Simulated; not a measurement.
# LiNd, HSE06: a self-consistent calculation at fixed positions

Program: an electronic-structure code (development build), plane waves with its own PAW datasets. The cell is a known structure type with other elements put in, at an estimated volume. It was generated, and needn't be a real material.

## Input

Lengths are in Å, energies in eV and positions fractional. Keys for the starting density, mixing and convergence are left out.

```yaml
crystal:
  lattice:
    - [0.0, 2.739819, 2.739819]
    - [2.739819, 0.0, 2.739819]
    - [2.739819, 2.739819, 0.0]
  atoms:
    - { symbol: Li, position: [0.0, 0.0, 0.0] }
    - { symbol: Nd, position: [0.5, 0.5, 0.5] }
kpoints:
  mp_grid: { grid: [3, 3, 3], shift: [0, 0, 0] }
magnetization:
  spin_polarized: false
scf:
  occupations: { method: cold, width: 0.0569 }
hamiltonian:
  pseudopotentials: { kind: paw }
  xc: hse06
basis:
  ecutwfc: 420
```

## Result

The hybrid ran on the mesh above. Its free energy and density were then corrected to a 6×6×6 mesh, by adding the change that a PBE run showed between the two meshes.

- Free energy: -7533.0163 eV per cell, -3766.5081 eV per atom (its zero depends on the PAW datasets)
- Valence electrons: 17
- Spin: not polarised

Electrons near each atom are the smooth valence density's integral over a sphere (radii in Å: Li 1.40, Nd 1.40). The spheres may overlap, only waves up to 11 Å⁻¹ are summed, and the values aren't ionic charges.

| Atom | Electrons |
|---|---|
| Li 1 | 3.12 |
| Nd 2 | 11.68 |

Long-wave Fourier components of the smooth valence density, as its integral over the cell times exp(-iG·r), in electrons:

| h k l | d, Å | Re | Im |
|---|---|---|---|
| 0 0 1 | 3.164 | -5.05 | 0.00 |
| 0 1 0 | 3.164 | -5.06 | 0.00 |
| 1 0 0 | 3.164 | -5.12 | 0.00 |
| 1 1 1 | 3.164 | -5.06 | 0.00 |
| 0 1 1 | 2.740 | 7.45 | 0.00 |
| 1 0 1 | 2.740 | 7.47 | 0.00 |
| 1 1 0 | 2.740 | 7.45 | 0.00 |
| 0 1 -1 | 1.937 | 4.39 | 0.00 |
| 1 0 -1 | 1.937 | 4.35 | 0.00 |
| 1 1 2 | 1.937 | 4.39 | 0.00 |
| 1 2 1 | 1.937 | 4.46 | 0.00 |
| 1 -1 0 | 1.937 | 4.33 | 0.00 |
| 2 1 1 | 1.937 | 4.33 | 0.00 |
| 0 1 2 | 1.652 | -0.34 | 0.00 |

A later search on this cell and these settings reached a lower state, so the state above isn't the ground state.
